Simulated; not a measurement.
# Co8Ti4, a composed functional: a self-consistent calculation at fixed positions

Program: an electronic-structure code (development build), plane waves with its own PAW datasets. The cell is a known structure type with other elements put in, at an estimated volume. It was generated, and needn't be a real material.

## Input

Lengths are in Å, energies in eV and positions fractional. Keys for the starting density, mixing and convergence are left out.

```yaml
crystal:
  lattice:
    - [4.790524, 0.0, 0.0]
    - [-2.395262, 4.148718, 0.0]
    - [0.0, 0.0, 7.824057]
  atoms:
    - { symbol: Co, position: [0.0, 0.0, 0.0] }
    - { symbol: Co, position: [0.0, 0.0, 0.5] }
    - { symbol: Ti, position: [0.3333, 0.6667, 0.0647] }
    - { symbol: Ti, position: [0.6666, 0.3333, 0.5647] }
    - { symbol: Ti, position: [0.3333, 0.6667, 0.4353] }
    - { symbol: Ti, position: [0.6667, 0.3334, 0.9353] }
    - { symbol: Co, position: [0.8295, 0.659, 0.25] }
    - { symbol: Co, position: [0.1705, 0.8295, 0.75] }
    - { symbol: Co, position: [0.341, 0.1705, 0.25] }
    - { symbol: Co, position: [0.1705, 0.341, 0.75] }
    - { symbol: Co, position: [0.8295, 0.1705, 0.25] }
    - { symbol: Co, position: [0.659, 0.8295, 0.75] }
kpoints:
  mp_grid: { grid: [4, 4, 3], shift: [0.0, 0.0, 0.5] }
magnetization:
  spin_polarized: false
scf:
  occupations: { method: fermi_dirac, width: 0.0523 }
  lower_state_search: "off"
hamiltonian:
  pseudopotentials: { kind: paw }
  xc: { exchange: r2scan, correlation: pbe }
basis:
  ecutwfc: 500
```

## Result

- Free energy: -51064.3054 eV per cell, -4255.3588 eV per atom (its zero depends on the PAW datasets)
- Energy extrapolated to zero smearing: -51064.1972 eV per cell
- Valence electrons: 184
- k-points at the start of the run: 17
- Spin: not polarised

Electrons near each atom are the smooth valence density's integral over a sphere (radii in Å: Co 1.39, Ti 1.40). The spheres may overlap, only waves up to 11 Å⁻¹ are summed, and the values aren't ionic charges.

| Atom | Electrons |
|---|---|
| Co 1 | 16.95 |
| Co 2 | 16.95 |
| Ti 3 | 10.81 |
| Ti 4 | 10.81 |
| Ti 5 | 10.81 |
| Ti 6 | 10.81 |
| Co 7 | 17.07 |
| Co 8 | 17.08 |
| Co 9 | 17.07 |
| Co 10 | 17.07 |
| Co 11 | 17.08 |
| Co 12 | 17.07 |

Long-wave Fourier components of the smooth valence density, as its integral over the cell times exp(-iG·r), in electrons:

| h k l | d, Å | Re | Im |
|---|---|---|---|
| 0 1 0 | 4.149 | 22.9 | 0.00 |
| 1 0 0 | 4.149 | 22.9 | 0.00 |
| 1 -1 0 | 4.149 | 22.9 | -0.01 |
| 0 0 2 | 3.912 | -32.7 | 0.00 |
| 0 1 1 | 3.665 | -13.8 | 0.00 |
| 0 1 -1 | 3.665 | 13.8 | 0.00 |
| 1 0 1 | 3.665 | 13.8 | 0.00 |
| 1 0 -1 | 3.665 | -13.8 | 0.00 |
| 1 -1 1 | 3.665 | -13.8 | 0.00 |
| 1 -1 -1 | 3.665 | 13.8 | 0.00 |
| 0 1 2 | 2.846 | 4.85 | 0.00 |
| 0 1 -2 | 2.846 | 4.86 | 0.00 |
| 1 0 2 | 2.846 | 4.85 | 0.00 |
| 1 0 -2 | 2.846 | 4.86 | 0.00 |

This state isn't known to be the ground state.
